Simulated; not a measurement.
# Ge2Zn2P4, a composed functional: a self-consistent calculation at fixed positions

Program: an electronic-structure code (development build), plane waves with its own PAW datasets. The cell is a slab in vacuum. It was generated, and needn't be a real material.

## Input

Lengths are in Å, energies in eV and positions fractional. Keys for the starting density, mixing and convergence are left out.

```yaml
crystal:
  lattice:
    - [5.311293, 0.0, 0.0]
    - [2.700313, 5.891284, 0.0]
    - [0.0, 0.0, 15.8724]
  atoms:
    - { symbol: Ge, position: [0.393379, 0.231681, 0.167547] }
    - { symbol: Ge, position: [0.680227, 0.636878, 0.091108] }
    - { symbol: Zn, position: [0.992914, 0.030525, 0.02344] }
    - { symbol: Zn, position: [0.0855, 0.8346, 0.245932] }
    - { symbol: P, position: [0.090823, 0.324119, 0.060505] }
    - { symbol: P, position: [0.784668, 0.931451, 0.133562] }
    - { symbol: P, position: [0.472227, 0.545426, 0.201587] }
    - { symbol: P, position: [0.197341, 0.139744, 0.277194] }
kpoints:
  mp_grid: { grid: [4, 3, 1], shift: [0.0, 0.5, 0.0] }
magnetization:
  spin_polarized: false
scf:
  occupations: { method: fermi_dirac }
  lower_state_search: "off"
hamiltonian:
  pseudopotentials: { kind: paw }
  xc: { exchange: { rpbe: 0.29, pbe: 0.71 }, correlation: pbesol }
basis:
  ecutwfc: 420
```

## Result

- Free energy: -18290.2980 eV per cell, -2286.2873 eV per atom (its zero depends on the PAW datasets)
- Energy extrapolated to zero smearing: -18290.2317 eV per cell
- Valence electrons: 72
- k-points at the start of the run: 7
- Spin: not polarised

Electrons near each atom are the smooth valence density's integral over a sphere (radii in Å: Ge 1.40, Zn 1.40, P 1.39). The spheres may overlap, only waves up to 11 Å⁻¹ are summed, and the values aren't ionic charges.

| Atom | Electrons |
|---|---|
| Ge 1 | 13.50 |
| Ge 2 | 13.13 |
| Zn 3 | 11.24 |
| Zn 4 | 11.47 |
| P 5 | 4.65 |
| P 6 | 4.77 |
| P 7 | 4.58 |
| P 8 | 4.35 |

Long-wave Fourier components of the smooth valence density, as its integral over the cell times exp(-iG·r), in electrons:

| h k l | d, Å | Re | Im |
|---|---|---|---|
| 0 0 1 | 15.872 | 38.6 | -47.7 |
| 0 0 2 | 7.936 | -6.67 | -35.3 |
| 0 1 0 | 5.891 | 9.57 | 0.37 |
| 0 1 1 | 5.523 | 4.70 | -5.78 |
| 0 1 -1 | 5.523 | 2.22 | 3.42 |
| 0 0 3 | 5.291 | -7.72 | -5.93 |
| 1 1 0 | 4.856 | 3.64 | -0.92 |
| 1 0 0 | 4.828 | 5.97 | -3.86 |
| 0 1 2 | 4.730 | -1.57 | 1.50 |
| 0 1 -2 | 4.730 | 0.82 | -4.68 |
| 1 1 1 | 4.643 | 4.60 | -5.66 |
| 1 1 -1 | 4.643 | -4.42 | -4.76 |
| 1 0 1 | 4.619 | -4.15 | 7.28 |
| 1 0 -1 | 4.619 | 10.9 | 5.40 |

This state isn't known to be the ground state.
